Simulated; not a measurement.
# Mn2Al2O10, BLYP: a self-consistent calculation at fixed positions

Program: an electronic-structure code (development build), plane waves with its own PAW datasets. The cell is a known structure type with other elements put in, at an estimated volume. It was generated, and needn't be a real material.

## Input

Lengths are in Å, energies in eV and positions fractional. Keys for the starting density, mixing and convergence are left out.

```yaml
crystal:
  lattice:
    - [3.32041, 0.0, 0.0]
    - [1.660205, -4.565019, 0.0]
    - [0.0, 0.0, -8.836328]
  atoms:
    - { symbol: Mn, position: [0.5, 0.0, 0.0] }
    - { symbol: Mn, position: [0.5, 0.0, 0.5] }
    - { symbol: Al, position: [0.2059, 0.5882, 0.75] }
    - { symbol: Al, position: [0.7941, 0.4118, 0.25] }
    - { symbol: O, position: [0.3296, 0.3408, 0.8824] }
    - { symbol: O, position: [0.6704, 0.6592, 0.3824] }
    - { symbol: O, position: [0.6704, 0.6592, 0.1176] }
    - { symbol: O, position: [0.3296, 0.3408, 0.6176] }
    - { symbol: O, position: [0.0731, 0.8538, 0.8844] }
    - { symbol: O, position: [0.9269, 0.1462, 0.3844] }
    - { symbol: O, position: [0.9269, 0.1462, 0.1156] }
    - { symbol: O, position: [0.0731, 0.8538, 0.6156] }
    - { symbol: O, position: [0.6923, 0.6154, 0.75] }
    - { symbol: O, position: [0.3077, 0.3846, 0.25] }
kpoints:
  mp_grid: { grid: [6, 4, 2], shift: [0.5, 0.0, 0.0] }
magnetization:
  spin_polarized: false
scf:
  occupations: { method: fermi_dirac }
  lower_state_search: "off"
hamiltonian:
  pseudopotentials: { kind: paw }
  xc: blyp
basis:
  ecutwfc: 420
```

## Result

- Free energy: -14574.4832 eV per cell, -1041.0345 eV per atom (its zero depends on the PAW datasets)
- Energy extrapolated to zero smearing: -14574.2526 eV per cell
- Valence electrons: 96
- k-points at the start of the run: 24
- Spin: not polarised

Electrons near each atom are the smooth valence density's integral over a sphere (radii in Å: Mn 1.40, Al 1.40, O 0.95). The spheres may overlap, only waves up to 11 Å⁻¹ are summed, and the values aren't ionic charges.

| Atom | Electrons |
|---|---|
| Mn 1 | 15.05 |
| Mn 2 | 15.05 |
| Al 3 | 7.99 |
| Al 4 | 7.99 |
| O 5 | 5.63 |
| O 6 | 5.63 |
| O 7 | 5.63 |
| O 8 | 5.63 |
| O 9 | 5.64 |
| O 10 | 5.64 |
| O 11 | 5.64 |
| O 12 | 5.64 |
| O 13 | 5.76 |
| O 14 | 5.76 |

Long-wave Fourier components of the smooth valence density, as its integral over the cell times exp(-iG·r), in electrons:

| h k l | d, Å | Re | Im |
|---|---|---|---|
| 0 1 0 | 4.565 | 15.6 | 0.00 |
| 0 0 2 | 4.418 | 15.5 | 0.00 |
| 0 1 1 | 4.056 | -7.22 | 0.00 |
| 0 1 -1 | 4.056 | 7.22 | 0.00 |
| 0 1 2 | 3.175 | 29.4 | 0.00 |
| 0 1 -2 | 3.175 | 29.4 | 0.00 |
| 1 0 0 | 3.120 | -16.0 | 0.00 |
| 1 1 0 | 3.120 | -16.0 | 0.00 |
| 1 0 1 | 2.942 | 8.19 | 0.00 |
| 1 0 -1 | 2.942 | -8.19 | 0.00 |
| 1 1 1 | 2.942 | -8.19 | 0.00 |
| 1 1 -1 | 2.942 | 8.19 | 0.00 |
| 1 0 2 | 2.549 | -14.7 | 0.00 |
| 1 0 -2 | 2.549 | -14.7 | 0.00 |

This state isn't known to be the ground state.
